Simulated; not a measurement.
# SnNi2Mn, a composed functional: a self-consistent calculation at fixed positions

Program: an electronic-structure code (development build), plane waves with its own PAW datasets. The cell is a known structure type with other elements put in, at an estimated volume. It was generated, and needn't be a real material.

## Input

Lengths are in Å, energies in eV and positions fractional. Keys for the starting density, mixing and convergence are left out.

```yaml
crystal:
  lattice:
    - [0.0, 3.017203, 3.017203]
    - [3.017203, 0.0, 3.017203]
    - [3.017203, 3.017203, 0.0]
  atoms:
    - { symbol: Sn, position: [0.0, 0.0, 0.0] }
    - { symbol: Ni, position: [0.25, 0.25, 0.25] }
    - { symbol: Ni, position: [0.75, 0.75, 0.75] }
    - { symbol: Mn, position: [0.5, 0.5, 0.5] }
kpoints:
  mp_grid: { grid: [5, 5, 5], shift: [0.0, 0.0, 0.0] }
magnetization:
  spin_polarized: false
scf:
  occupations: { method: fermi_dirac }
  lower_state_search: "off"
hamiltonian:
  pseudopotentials: { kind: paw }
  xc: { exchange: r2scan, correlation: pbesol }
basis:
  ecutwfc: 500
```

## Result

- Free energy: -21653.4815 eV per cell, -5413.3704 eV per atom (its zero depends on the PAW datasets)
- Energy extrapolated to zero smearing: -21653.3383 eV per cell
- Valence electrons: 65
- k-points at the start of the run: 10
- Spin: not polarised

Electrons near each atom are the smooth valence density's integral over a sphere (radii in Å: Sn 1.40, Ni 1.38, Mn 1.40). The spheres may overlap, only waves up to 11 Å⁻¹ are summed, and the values aren't ionic charges.

| Atom | Electrons |
|---|---|
| Sn 1 | 12.56 |
| Ni 2 | 17.81 |
| Ni 3 | 17.81 |
| Mn 4 | 14.52 |

Long-wave Fourier components of the smooth valence density, as its integral over the cell times exp(-iG·r), in electrons:

| h k l | d, Å | Re | Im |
|---|---|---|---|
| 0 0 1 | 3.484 | -2.16 | 0.00 |
| 0 1 0 | 3.484 | -2.16 | 0.00 |
| 1 0 0 | 3.484 | -2.16 | 0.00 |
| 1 1 1 | 3.484 | -2.16 | 0.00 |
| 0 1 1 | 3.017 | -8.78 | 0.00 |
| 1 0 1 | 3.017 | -8.78 | 0.00 |
| 1 1 0 | 3.017 | -8.78 | 0.00 |
| 0 1 -1 | 2.134 | 35.7 | 0.00 |
| 1 0 -1 | 2.134 | 35.7 | 0.00 |
| 1 1 2 | 2.134 | 35.7 | 0.00 |
| 1 -1 0 | 2.134 | 35.7 | 0.00 |
| 1 2 1 | 2.134 | 35.7 | 0.00 |
| 2 1 1 | 2.134 | 35.7 | 0.00 |
| 0 1 2 | 1.819 | -2.17 | 0.00 |

This state isn't known to be the ground state.
